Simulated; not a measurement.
# LaOsSi2Ru2, PBE: a self-consistent calculation at fixed positions

Program: an electronic-structure code (development build), plane waves with its own PAW datasets. The cell is a known structure type with other elements put in, at an estimated volume. It was generated, and needn't be a real material.

## Input

Lengths are in Å, energies in eV and positions fractional. Keys for the starting density, mixing and convergence are left out.

```yaml
crystal:
  lattice:
    - [4.366329, 0.0, 0.0]
    - [0.0, 4.366329, 0.0]
    - [0.0, 0.0, 5.870823]
  atoms:
    - { symbol: La, position: [0.0, 0.0, 0.5] }
    - { symbol: Os, position: [0.0, 0.0, 0.0] }
    - { symbol: Si, position: [0.5, 0.5, 0.2537] }
    - { symbol: Si, position: [0.5, 0.5, 0.7463] }
    - { symbol: Ru, position: [0.0, 0.5, 0.0] }
    - { symbol: Ru, position: [0.5, 0.0, 0.0] }
kpoints:
  mp_grid: { grid: [4, 4, 3], shift: [0.0, 0.0, 0.5] }
magnetization:
  spin_polarized: false
scf:
  occupations: { method: gaussian, width: 0.024 }
  lower_state_search: "off"
hamiltonian:
  pseudopotentials: { kind: paw }
  xc: pbe
basis:
  ecutwfc: 420
```

## Result

- Free energy: -30660.2603 eV per cell, -5110.0434 eV per atom (its zero depends on the PAW datasets)
- Energy extrapolated to zero smearing: -30660.2592 eV per cell
- Valence electrons: 67
- k-points at the start of the run: 12
- Spin: not polarised

Electrons near each atom are the smooth valence density's integral over a sphere (radii in Å: La 1.40, Os 1.40, Si 1.40, Ru 1.40). The spheres may overlap, only waves up to 11 Å⁻¹ are summed, and the values aren't ionic charges.

| Atom | Electrons |
|---|---|
| La 1 | 8.23 |
| Os 2 | 16.21 |
| Si 3 | 3.25 |
| Si 4 | 3.25 |
| Ru 5 | 15.96 |
| Ru 6 | 15.96 |

Long-wave Fourier components of the smooth valence density, as its integral over the cell times exp(-iG·r), in electrons:

| h k l | d, Å | Re | Im |
|---|---|---|---|
| 0 0 1 | 5.871 | 33.1 | 0.00 |
| 0 1 0 | 4.366 | 14.2 | 0.00 |
| 1 0 0 | 4.366 | 14.2 | 0.00 |
| 0 1 1 | 3.504 | 5.47 | 0.00 |
| 0 1 -1 | 3.504 | 5.47 | 0.00 |
| 1 0 1 | 3.504 | 5.47 | 0.00 |
| 1 0 -1 | 3.504 | 5.47 | 0.00 |
| 1 1 0 | 3.087 | -4.05 | 0.00 |
| 1 -1 0 | 3.087 | -4.05 | 0.00 |
| 0 0 2 | 2.935 | 29.4 | 0.00 |
| 1 1 1 | 2.733 | -12.8 | 0.00 |
| 1 1 -1 | 2.733 | -12.8 | 0.00 |
| 1 -1 1 | 2.733 | -12.8 | 0.00 |
| 1 -1 -1 | 2.733 | -12.8 | 0.00 |

This state isn't known to be the ground state.
